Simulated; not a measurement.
# Ce2, r2SCANh: a self-consistent calculation at fixed positions

Program: an electronic-structure code (development build), plane waves with its own PAW datasets. The cell is strained, with displaced atoms. It was generated, and needn't be a real material.

## Input

Lengths are in Å, energies in eV and positions fractional. Keys for the starting density, mixing and convergence are left out.

```yaml
crystal:
  lattice:
    - [1.48706199, 2.92501637, -0.02065488]
    - [1.5408961, -2.95274448, 0.01872013]
    - [0.00328045, 0.03438676, -5.25430765]
  atoms:
    - { symbol: Ce, position: [0.13614344, 0.92272718, 0.75653426], spin: 1.0 }
    - { symbol: Ce, position: [0.92124857, 0.12975125, 0.23826446], spin: -1.0 }
kpoints:
  mp_grid: { grid: [7, 7, 4], shift: [0, 0, 0] }
magnetization:
  spin_polarized: true
scf:
  occupations: { method: fermi_dirac }
hamiltonian:
  pseudopotentials: { kind: paw }
  xc: r2scanh
basis:
  ecutwfc: 500
```

## Result

- Free energy: -13177.7039 eV per cell, -6588.8519 eV per atom (its zero depends on the PAW datasets)
- Energy extrapolated to zero smearing: -13177.6691 eV per cell
- Valence electrons: 24
- k-points at the start of the run: 99
- Spin: collinear
- Total spin moment of the cell: about 0.2 μB

Electrons near each atom are the smooth valence density's integral over a sphere (radii in Å: Ce 1.40). The spheres may overlap, only waves up to 11 Å⁻¹ are summed, and the values aren't ionic charges. The spin moments are the program's own, from other spheres that don't overlap.

| Atom | Electrons | Spin moment, μB |
|---|---|---|
| Ce 1 | 9.77 | 0.09 |
| Ce 2 | 9.77 | 0.09 |

Long-wave Fourier components of the smooth valence density, as its integral over the cell times exp(-iG·r), in electrons:

| h k l | d, Å | Re | Im |
|---|---|---|---|
| 0 0 1 | 5.254 | 1.01 | 0.02 |
| 1 -1 0 | 2.938 | 2.15 | -0.03 |
| 0 1 0 | 2.712 | 5.81 | -0.97 |
| 1 0 0 | 2.671 | 5.50 | -1.00 |
| 0 0 2 | 2.627 | -6.72 | -0.22 |
| 1 -1 1 | 2.579 | 6.37 | 0.01 |
| 1 -1 -1 | 2.550 | -5.96 | 0.19 |
| 0 1 -1 | 2.414 | 3.52 | -0.65 |
| 0 1 1 | 2.405 | -2.94 | 0.44 |
| 1 0 1 | 2.388 | 3.52 | -0.58 |
| 1 0 -1 | 2.374 | -2.91 | 0.58 |
| 1 -1 2 | 1.971 | -0.33 | -0.01 |
| 1 -1 -2 | 1.946 | -0.81 | 0.04 |
| 0 1 -2 | 1.891 | -1.43 | 0.29 |

This state isn't known to be the ground state. A hybrid can settle in a wrong state on a partly filled d or f shell, so these values are doubtful.
